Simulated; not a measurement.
# Dy4Cd2As4, a composed functional: a self-consistent calculation at fixed positions

Program: an electronic-structure code (development build), plane waves with its own PAW datasets. The cell is a known structure type with other elements put in, then strained and with its atoms displaced. It was generated, and needn't be a real material.

## Input

Lengths are in Å, energies in eV and positions fractional. Keys for the starting density, mixing and convergence are left out.

```yaml
crystal:
  lattice:
    - [4.324026, 0.03227, 0.007626]
    - [2.10031, -8.242023, 0.011484]
    - [-0.012619, 0.006638, -7.135812]
  atoms:
    - { symbol: Dy, position: [0.267373, 0.402918, 0.427928] }
    - { symbol: Dy, position: [0.69932, 0.608456, 0.924458] }
    - { symbol: Dy, position: [0.466839, 0.054896, 0.755831] }
    - { symbol: Dy, position: [0.532659, 0.939114, 0.277821] }
    - { symbol: Cd, position: [0.102877, 0.798341, 0.610992] }
    - { symbol: Cd, position: [0.888741, 0.190173, 0.123097] }
    - { symbol: As, position: [0.074394, 0.876347, 0.989871] }
    - { symbol: As, position: [0.947102, 0.129621, 0.475868] }
    - { symbol: As, position: [0.348324, 0.347603, 0.005964] }
    - { symbol: As, position: [0.68061, 0.645123, 0.497427] }
kpoints:
  mp_grid: { grid: [4, 2, 3], shift: [0.5, 0.0, 0.5] }
magnetization:
  spin_polarized: false
scf:
  occupations: { method: fermi_dirac }
  lower_state_search: "off"
hamiltonian:
  pseudopotentials: { kind: paw }
  xc:
    exchange: { pbe: { weight: 1.0, kappa: 0.763, mu: 0.1307 } }
    correlation: lda
basis:
  ecutwfc: 420
```

## Result

- Free energy: -78131.8539 eV per cell, -7813.1854 eV per atom (its zero depends on the PAW datasets)
- Energy extrapolated to zero smearing: -78130.2669 eV per cell
- Valence electrons: 180
- k-points at the start of the run: 12
- Spin: not polarised

Electrons near each atom are the smooth valence density's integral over a sphere (radii in Å: Dy 1.40, Cd 1.40, As 1.40). The spheres may overlap, only waves up to 11 Å⁻¹ are summed, and the values aren't ionic charges.

| Atom | Electrons |
|---|---|
| Dy 1 | 17.89 |
| Dy 2 | 17.87 |
| Dy 3 | 17.94 |
| Dy 4 | 17.97 |
| Cd 5 | 18.90 |
| Cd 6 | 18.94 |
| As 7 | 14.19 |
| As 8 | 14.24 |
| As 9 | 14.18 |
| As 10 | 14.22 |

Long-wave Fourier components of the smooth valence density, as its integral over the cell times exp(-iG·r), in electrons:

| h k l | d, Å | Re | Im |
|---|---|---|---|
| 0 1 0 | 8.258 | 20.6 | 1.39 |
| 0 0 1 | 7.136 | -3.47 | -2.39 |
| 0 1 -1 | 5.404 | 21.6 | -9.02 |
| 0 1 1 | 5.394 | -21.3 | -10.9 |
| 1 0 0 | 4.198 | -1.36 | -0.49 |
| 1 1 0 | 4.168 | -3.31 | -1.09 |
| 0 2 0 | 4.129 | -1.16 | -1.80 |
| 1 0 -1 | 3.623 | -10.6 | 12.3 |
| 1 0 1 | 3.614 | 2.71 | 7.21 |
| 1 1 -1 | 3.605 | 10.1 | -3.37 |
| 1 1 1 | 3.593 | 1.79 | -6.52 |
| 0 2 -1 | 3.577 | -17.9 | 3.62 |
| 0 2 1 | 3.571 | 14.4 | 3.83 |
| 0 0 2 | 3.568 | 36.9 | 3.34 |

This state isn't known to be the ground state.
